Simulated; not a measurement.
# Ni2Na4O4, PBE +U: a self-consistent calculation at fixed positions

Program: an electronic-structure code (development build), plane waves with its own PAW datasets. The cell is strained, with displaced atoms. It was generated, and needn't be a real material.

## Input

Lengths are in Å, energies in eV and positions fractional. Keys for the starting density, mixing and convergence are left out.

```yaml
crystal:
  lattice:
    - [2.812784, -0.00478, -0.015043]
    - [1.414986, -5.142402, 0.01753]
    - [0.044168, 0.040913, -8.216266]
  atoms:
    - { symbol: Ni, position: [0.126548, 0.749896, 0.995287] }
    - { symbol: Ni, position: [0.871012, 0.238526, 0.502046] }
    - { symbol: Na, position: [0.361874, 0.223982, 0.148155] }
    - { symbol: Na, position: [0.60847, 0.782454, 0.654752] }
    - { symbol: Na, position: [0.138241, 0.702166, 0.329254] }
    - { symbol: Na, position: [0.834076, 0.288351, 0.830847] }
    - { symbol: O, position: [0.500473, 0.032408, 0.408349] }
    - { symbol: O, position: [0.558141, 0.955276, 0.901084] }
    - { symbol: O, position: [0.274303, 0.43925, 0.586538] }
    - { symbol: O, position: [0.720365, 0.555715, 0.09648] }
kpoints:
  mp_grid: { grid: [7, 4, 3], shift: [0.0, 0.0, 0.5] }
magnetization:
  spin_polarized: true
scf:
  occupations: { method: fermi_dirac }
hamiltonian:
  pseudopotentials: { kind: paw }
  xc: pbe
  hubbard:
    projectors: all-electron-ortho-atomic
    sites: [{ species: Ni, l: d, u_eff: 2.93 }]
basis:
  ecutwfc: 420
```

## Result

- Free energy: -19894.4797 eV per cell, -1989.4480 eV per atom (its zero depends on the PAW datasets)
- Energy extrapolated to zero smearing: -19894.4795 eV per cell
- Valence electrons: 96
- k-points at the start of the run: 43
- Spin: collinear, with every site's spin moment under 0.01 μB

Electrons near each atom are the smooth valence density's integral over a sphere (radii in Å: Ni 1.38, Na 1.40, O 0.95). The spheres may overlap, only waves up to 11 Å⁻¹ are summed, and the values aren't ionic charges.

| Atom | Electrons |
|---|---|
| Ni 1 | 18.30 |
| Ni 2 | 18.46 |
| Na 3 | 8.51 |
| Na 4 | 8.54 |
| Na 5 | 8.48 |
| Na 6 | 8.47 |
| O 7 | 5.66 |
| O 8 | 5.67 |
| O 9 | 5.68 |
| O 10 | 5.66 |

Long-wave Fourier components of the smooth valence density, as its integral over the cell times exp(-iG·r), in electrons:

| h k l | d, Å | Re | Im |
|---|---|---|---|
| 0 0 1 | 8.216 | -0.02 | 0.80 |
| 0 1 0 | 5.140 | 0.25 | 0.12 |
| 0 1 -1 | 4.377 | -2.21 | 19.5 |
| 0 1 1 | 4.338 | -0.13 | 21.7 |
| 0 0 2 | 4.108 | 25.7 | -0.77 |
| 0 1 -2 | 3.224 | 3.54 | -11.8 |
| 0 1 2 | 3.193 | 0.21 | 10.2 |
| 0 0 3 | 2.739 | -1.14 | 1.06 |
| 1 1 0 | 2.715 | 6.81 | 2.21 |
| 1 0 0 | 2.711 | 6.61 | 1.44 |
| 1 1 1 | 2.584 | 9.61 | 10.7 |
| 1 0 1 | 2.584 | -12.0 | -11.5 |
| 1 1 -1 | 2.572 | -10.3 | 7.90 |
| 0 2 0 | 2.570 | -34.0 | -1.24 |

This state isn't known to be the ground state.
